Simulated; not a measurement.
# GdCuGa3, r2SCAN: a self-consistent calculation at fixed positions

Program: an electronic-structure code (development build), plane waves with its own PAW datasets. The cell is disordered. It was generated, and needn't be a real material.

## Input

Lengths are in Å, energies in eV and positions fractional. Keys for the starting density, mixing and convergence are left out.

```yaml
crystal:
  lattice:
    - [4.637445, 0.288405, -0.037224]
    - [1.055812, 3.897176, 0.534531]
    - [-0.009911, -0.441951, 5.106978]
  atoms:
    - { symbol: Gd, position: [0.966813, 0.274207, 0.200065] }
    - { symbol: Cu, position: [0.052708, 0.731255, 0.767845] }
    - { symbol: Ga, position: [0.373935, 0.615354, 0.377325] }
    - { symbol: Ga, position: [0.561881, 0.92874, 0.051827] }
    - { symbol: Ga, position: [0.410387, 0.090146, 0.614877] }
kpoints:
  mp_grid: { grid: [4, 5, 4], shift: [0.0, 0.0, 0.0] }
magnetization:
  spin_polarized: false
scf:
  occupations: { method: fermi_dirac }
  lower_state_search: standard
hamiltonian:
  pseudopotentials: { kind: paw }
  xc: r2scan
basis:
  ecutwfc: 500
```

## Result

- Free energy: -27339.9374 eV per cell, -5467.9875 eV per atom (its zero depends on the PAW datasets)
- Energy extrapolated to zero smearing: -27339.8811 eV per cell
- Valence electrons: 76
- k-points at the start of the run: 42
- Spin: not polarised

Electrons near each atom are the smooth valence density's integral over a sphere (radii in Å: Gd 1.40, Cu 1.40, Ga 1.40). The spheres may overlap, only waves up to 11 Å⁻¹ are summed, and the values aren't ionic charges.

| Atom | Electrons |
|---|---|
| Gd 1 | 16.01 |
| Cu 2 | 18.41 |
| Ga 3 | 12.48 |
| Ga 4 | 12.35 |
| Ga 5 | 12.32 |

Long-wave Fourier components of the smooth valence density, as its integral over the cell times exp(-iG·r), in electrons:

| h k l | d, Å | Re | Im |
|---|---|---|---|
| 0 0 1 | 5.118 | 0.55 | -0.78 |
| 1 0 0 | 4.404 | 2.39 | -12.0 |
| 0 1 0 | 3.857 | 6.42 | 9.24 |
| 1 1 0 | 3.507 | -5.90 | 3.49 |
| 1 0 -1 | 3.393 | 0.67 | 6.70 |
| 1 0 1 | 3.287 | 14.4 | 18.2 |
| 0 1 1 | 3.166 | -9.68 | 8.74 |
| 0 1 -1 | 3.001 | 21.8 | -5.52 |
| 1 1 1 | 2.927 | -31.2 | -9.32 |
| 1 1 -1 | 2.860 | 15.6 | 4.29 |
| 0 0 2 | 2.559 | -12.6 | -7.32 |
| 1 -1 0 | 2.530 | -17.4 | 3.04 |
| 1 -1 -1 | 2.319 | -34.6 | 9.80 |
| 2 1 0 | 2.245 | 17.0 | -1.04 |

This state isn't known to be the ground state.
